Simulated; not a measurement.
# Rb4As2F8Tm2, PBE: a self-consistent calculation at fixed positions

Program: an electronic-structure code (development build), plane waves with its own PAW datasets. The cell is a known structure type with other elements put in, at an estimated volume. It was generated, and needn't be a real material.

## Input

Lengths are in Å, energies in eV and positions fractional. Keys for the starting density, mixing and convergence are left out.

```yaml
crystal:
  lattice:
    - [6.062909, 0.0, 0.0]
    - [3.031455, -6.098843, 0.0]
    - [0.0, 0.0, -8.253306]
  atoms:
    - { symbol: Rb, position: [0.3959, 0.2082, 0.0] }
    - { symbol: Rb, position: [0.6041, 0.7918, 0.5] }
    - { symbol: As, position: [0.3104, 0.3792, 0.5551] }
    - { symbol: As, position: [0.6896, 0.6208, 0.0551] }
    - { symbol: F, position: [0.1679, 0.6642, 0.5228] }
    - { symbol: F, position: [0.8321, 0.3358, 0.0228] }
    - { symbol: Rb, position: [0.9422, 0.1156, 0.3465] }
    - { symbol: Rb, position: [0.0578, 0.8844, 0.8465] }
    - { symbol: F, position: [0.3682, 0.2636, 0.3581] }
    - { symbol: F, position: [0.6318, 0.7364, 0.8581] }
    - { symbol: Tm, position: [0.7935, 0.413, 0.7676] }
    - { symbol: Tm, position: [0.2065, 0.587, 0.2676] }
    - { symbol: F, position: [0.1182, 0.2922, 0.6604] }
    - { symbol: F, position: [0.8818, 0.7078, 0.1604] }
    - { symbol: F, position: [0.5896, 0.2922, 0.6604] }
    - { symbol: F, position: [0.4104, 0.7078, 0.1604] }
kpoints:
  mp_grid: { grid: [4, 3, 2], shift: [0.0, 0.0, 0.0] }
magnetization:
  spin_polarized: false
scf:
  occupations: { method: fermi_dirac, width: 0.0121 }
  lower_state_search: "off"
hamiltonian:
  pseudopotentials: { kind: paw }
  xc: pbe
basis:
  ecutwfc: 420
```

## Result

- Free energy: -55060.0908 eV per cell, -3441.2557 eV per atom (its zero depends on the PAW datasets)
- Energy extrapolated to zero smearing: -55060.0892 eV per cell
- Valence electrons: 168
- k-points at the start of the run: 14
- Spin: not polarised

Electrons near each atom are the smooth valence density's integral over a sphere (radii in Å: Rb 1.40, As 1.40, F 0.96, Tm 1.40). The spheres may overlap, only waves up to 11 Å⁻¹ are summed, and the values aren't ionic charges.

| Atom | Electrons |
|---|---|
| Rb 1 | 7.52 |
| Rb 2 | 7.52 |
| As 3 | 16.13 |
| As 4 | 16.13 |
| F 5 | 6.84 |
| F 6 | 6.84 |
| Rb 7 | 7.50 |
| Rb 8 | 7.50 |
| F 9 | 6.84 |
| F 10 | 6.84 |
| Tm 11 | 21.69 |
| Tm 12 | 21.69 |
| F 13 | 6.88 |
| F 14 | 6.88 |
| F 15 | 6.88 |
| F 16 | 6.88 |

Long-wave Fourier components of the smooth valence density, as its integral over the cell times exp(-iG·r), in electrons:

| h k l | d, Å | Re | Im |
|---|---|---|---|
| 0 1 0 | 6.099 | -55.1 | 0.00 |
| 1 0 0 | 5.429 | -0.56 | 0.00 |
| 1 1 0 | 5.429 | -0.56 | 0.00 |
| 0 1 1 | 4.905 | 28.3 | 16.7 |
| 0 1 -1 | 4.905 | -28.3 | 16.7 |
| 1 0 1 | 4.536 | -29.3 | 32.8 |
| 1 0 -1 | 4.536 | 29.3 | 32.8 |
| 1 1 1 | 4.536 | 29.3 | -32.8 |
| 1 1 -1 | 4.536 | -29.3 | -32.8 |
| 0 0 2 | 4.127 | -11.8 | -9.45 |
| 0 1 2 | 3.418 | 13.5 | 16.1 |
| 0 1 -2 | 3.418 | 13.5 | -16.1 |
| 1 2 0 | 3.377 | 1.93 | 0.00 |
| 1 -1 0 | 3.377 | 1.93 | 0.00 |

This state isn't known to be the ground state.
